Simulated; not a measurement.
# Nb2P2S2, r2SCAN +U: a self-consistent calculation at fixed positions

Program: an electronic-structure code (development build), plane waves with its own PAW datasets. The cell is strained, with displaced atoms. It was generated, and needn't be a real material.

## Input

Lengths are in Å, energies in eV and positions fractional. Keys for the starting density, mixing and convergence are left out.

```yaml
crystal:
  lattice:
    - [0.012963, -0.110749, 4.783191]
    - [3.562154, -0.044265, 0.009432]
    - [1.698117, 6.034456, -2.526107]
  atoms:
    - { symbol: Nb, position: [0.636522, 0.923146, 0.259375], spin: 1.0 }
    - { symbol: Nb, position: [0.409809, 0.073601, 0.773035], spin: -1.0 }
    - { symbol: P, position: [0.263944, 0.430805, 0.988643] }
    - { symbol: P, position: [0.784308, 0.47977, 0.023655] }
    - { symbol: S, position: [0.214744, 0.818802, 0.392985] }
    - { symbol: S, position: [0.774192, 0.260436, 0.564325] }
kpoints:
  mp_grid: { grid: [4, 5, 3], shift: [0.5, 0.5, 0.0] }
magnetization:
  spin_polarized: true
scf:
  occupations: { method: gaussian, width: 0.0361 }
  lower_state_search: "off"
hamiltonian:
  pseudopotentials: { kind: paw }
  xc: r2scan
  hubbard:
    projectors: all-electron-ortho-atomic
    sites: [{ species: Nb, l: d, u: 4.2, j: 0.52 }]
basis:
  ecutwfc: 500
```

## Result

- Free energy: -12453.3971 eV per cell, -2075.5662 eV per atom (its zero depends on the PAW datasets)
- Energy extrapolated to zero smearing: -12453.3971 eV per cell
- Valence electrons: 48
- k-points at the start of the run: 30
- Spin: collinear
- Total spin moment of the cell: about 0.0 μB

Electrons near each atom are the smooth valence density's integral over a sphere (radii in Å: Nb 1.40, P 1.39, S 1.32). The spheres may overlap, only waves up to 11 Å⁻¹ are summed, and the values aren't ionic charges. The spin moments are the program's own, from other spheres that don't overlap.

| Atom | Electrons | Spin moment, μB |
|---|---|---|
| Nb 1 | 11.46 | 0.50 |
| Nb 2 | 11.28 | -0.58 |
| P 3 | 4.96 | 0.02 |
| P 4 | 4.84 | 0.04 |
| S 5 | 5.46 | -0.01 |
| S 6 | 5.48 | 0.03 |

Long-wave Fourier components of the smooth valence density, as the integral over the cell of the density times exp(-iG·r), in electrons:

| h k l | d, Å | Re | Im |
|---|---|---|---|
| 0 0 1 | 5.995 | 0.26 | -1.53 |
| 1 0 -1 | 4.512 | -10.4 | 0.30 |
| 1 0 0 | 4.371 | -12.0 | 2.04 |
| 0 1 0 | 3.437 | 10.5 | -1.49 |
| 0 1 1 | 3.391 | 5.43 | -2.02 |
| 1 0 -2 | 3.138 | 4.67 | 1.65 |
| 1 0 1 | 2.998 | 4.97 | -2.70 |
| 0 0 2 | 2.998 | -7.18 | 3.20 |
| 1 1 0 | 2.862 | -8.21 | 0.62 |
| 1 -1 -1 | 2.849 | -6.56 | 1.03 |
| 0 1 -1 | 2.692 | -9.80 | -0.36 |
| 1 1 -1 | 2.632 | -6.81 | 1.33 |
| 0 1 2 | 2.627 | -14.9 | 1.32 |
| 1 -1 -2 | 2.581 | 1.06 | -0.19 |

This state isn't known to be the ground state.
